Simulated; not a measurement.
# Pd4Sb4, PBEsol: a self-consistent calculation at fixed positions

Program: an electronic-structure code (development build), plane waves with its own PAW datasets. The cell is a crystal's, with a point defect. It was generated, and needn't be a real material.

## Input

Lengths are in Å, energies in eV and positions fractional. Keys for the starting density, mixing and convergence are left out.

```yaml
crystal:
  lattice:
    - [6.370878, 0.02479, 0.024942]
    - [0.014965, 3.821436, 0.00317]
    - [0.027322, 0.005752, 6.893815]
  atoms:
    - { symbol: Pd, position: [0.212965, 0.249635, 0.555657] }
    - { symbol: Sb, position: [0.30281, 0.776161, 0.069051] }
    - { symbol: Sb, position: [0.674877, 0.285392, 0.926826] }
    - { symbol: Sb, position: [0.816807, 0.730864, 0.420108] }
    - { symbol: Sb, position: [0.010378, 0.293394, 0.203166] }
    - { symbol: Pd, position: [0.488457, 0.73698, 0.692952] }
    - { symbol: Pd, position: [0.498192, 0.301339, 0.322508] }
    - { symbol: Pd, position: [0.012305, 0.785643, 0.791458] }
kpoints:
  mp_grid: { grid: [3, 5, 3], shift: [0.5, 0.5, 0.5] }
magnetization:
  spin_polarized: false
scf:
  occupations: { method: fermi_dirac }
  lower_state_search: "off"
hamiltonian:
  pseudopotentials: { kind: paw }
  xc: pbesol
basis:
  ecutwfc: 420
```

## Result

- Free energy: -53257.8903 eV per cell, -6657.2363 eV per atom (its zero depends on the PAW datasets)
- Energy extrapolated to zero smearing: -53257.8206 eV per cell
- Valence electrons: 132
- k-points at the start of the run: 23
- Spin: not polarised

Electrons near each atom are the smooth valence density's integral over a sphere (radii in Å: Pd 1.40, Sb 1.40). The spheres may overlap, only waves up to 11 Å⁻¹ are summed, and the values aren't ionic charges.

| Atom | Electrons |
|---|---|
| Pd 1 | 17.29 |
| Sb 2 | 13.17 |
| Sb 3 | 13.06 |
| Sb 4 | 13.20 |
| Sb 5 | 13.33 |
| Pd 6 | 17.24 |
| Pd 7 | 17.33 |
| Pd 8 | 17.19 |

Long-wave Fourier components of the smooth valence density, as its integral over the cell times exp(-iG·r), in electrons:

| h k l | d, Å | Re | Im |
|---|---|---|---|
| 0 0 1 | 6.894 | -8.16 | 3.47 |
| 1 0 0 | 6.371 | -4.35 | -8.12 |
| 1 0 1 | 4.697 | 5.47 | 4.37 |
| 1 0 -1 | 4.660 | 1.27 | 2.71 |
| 0 1 0 | 3.821 | -7.07 | 0.75 |
| 0 0 2 | 3.447 | -9.51 | 3.00 |
| 0 1 1 | 3.345 | -23.5 | 11.8 |
| 0 1 -1 | 3.340 | 28.7 | -1.76 |
| 1 1 0 | 3.288 | 2.68 | 0.22 |
| 1 -1 0 | 3.266 | 7.66 | -8.81 |
| 2 0 0 | 3.185 | 15.7 | -1.44 |
| 1 0 2 | 3.042 | -29.1 | -3.45 |
| 1 0 -2 | 3.022 | 25.4 | -2.68 |
| 1 1 1 | 2.974 | 31.8 | 3.29 |

This state isn't known to be the ground state.
